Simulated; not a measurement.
# SmTe, PBE: a self-consistent calculation at fixed positions

Program: an electronic-structure code (development build), plane waves with its own PAW datasets. The cell is a known structure type with other elements put in, at an estimated volume. It was generated, and needn't be a real material.

## Input

Lengths are in Å, energies in eV and positions fractional. Keys for the starting density, mixing and convergence are left out.

```yaml
crystal:
  lattice:
    - [0.0, 3.168399, 3.168399]
    - [3.168399, 0.0, 3.168399]
    - [3.168399, 3.168399, 0.0]
  atoms:
    - { symbol: Sm, position: [0.0, 0.0, 0.0] }
    - { symbol: Te, position: [0.5, 0.5, 0.5] }
kpoints:
  mp_grid: { grid: [5, 5, 5], shift: [0.0, 0.0, 0.0] }
magnetization:
  spin_polarized: false
scf:
  occupations: { method: fermi_dirac }
  lower_state_search: "off"
hamiltonian:
  pseudopotentials: { kind: paw }
  xc: pbe
basis:
  ecutwfc: 420
```

## Result

- Free energy: -15223.1629 eV per cell, -7611.5815 eV per atom (its zero depends on the PAW datasets)
- Energy extrapolated to zero smearing: -15222.7399 eV per cell
- Valence electrons: 32
- k-points at the start of the run: 10
- Spin: not polarised

Electrons near each atom are the smooth valence density's integral over a sphere (radii in Å: Sm 1.40, Te 1.40). The spheres may overlap, only waves up to 11 Å⁻¹ are summed, and the values aren't ionic charges.

| Atom | Electrons |
|---|---|
| Sm 1 | 13.70 |
| Te 2 | 14.25 |

Long-wave Fourier components of the smooth valence density, as its integral over the cell times exp(-iG·r), in electrons:

| h k l | d, Å | Re | Im |
|---|---|---|---|
| 0 1 0 | 3.659 | -0.74 | 0.00 |
| 1 0 0 | 3.659 | -0.74 | 0.00 |
| 0 0 1 | 3.659 | -0.74 | 0.00 |
| 1 1 1 | 3.659 | -0.74 | 0.00 |
| 0 1 1 | 3.168 | 19.0 | 0.00 |
| 1 0 1 | 3.168 | 19.0 | 0.00 |
| 1 1 0 | 3.168 | 19.0 | 0.00 |
| 1 -1 0 | 2.240 | 13.1 | 0.00 |
| 0 1 -1 | 2.240 | 13.1 | 0.00 |
| 1 0 -1 | 2.240 | 13.1 | 0.00 |
| 1 1 2 | 2.240 | 13.1 | 0.00 |
| 1 2 1 | 2.240 | 13.1 | 0.00 |
| 2 1 1 | 2.240 | 13.1 | 0.00 |
| 0 1 2 | 1.911 | -0.80 | 0.00 |

This state isn't known to be the ground state.
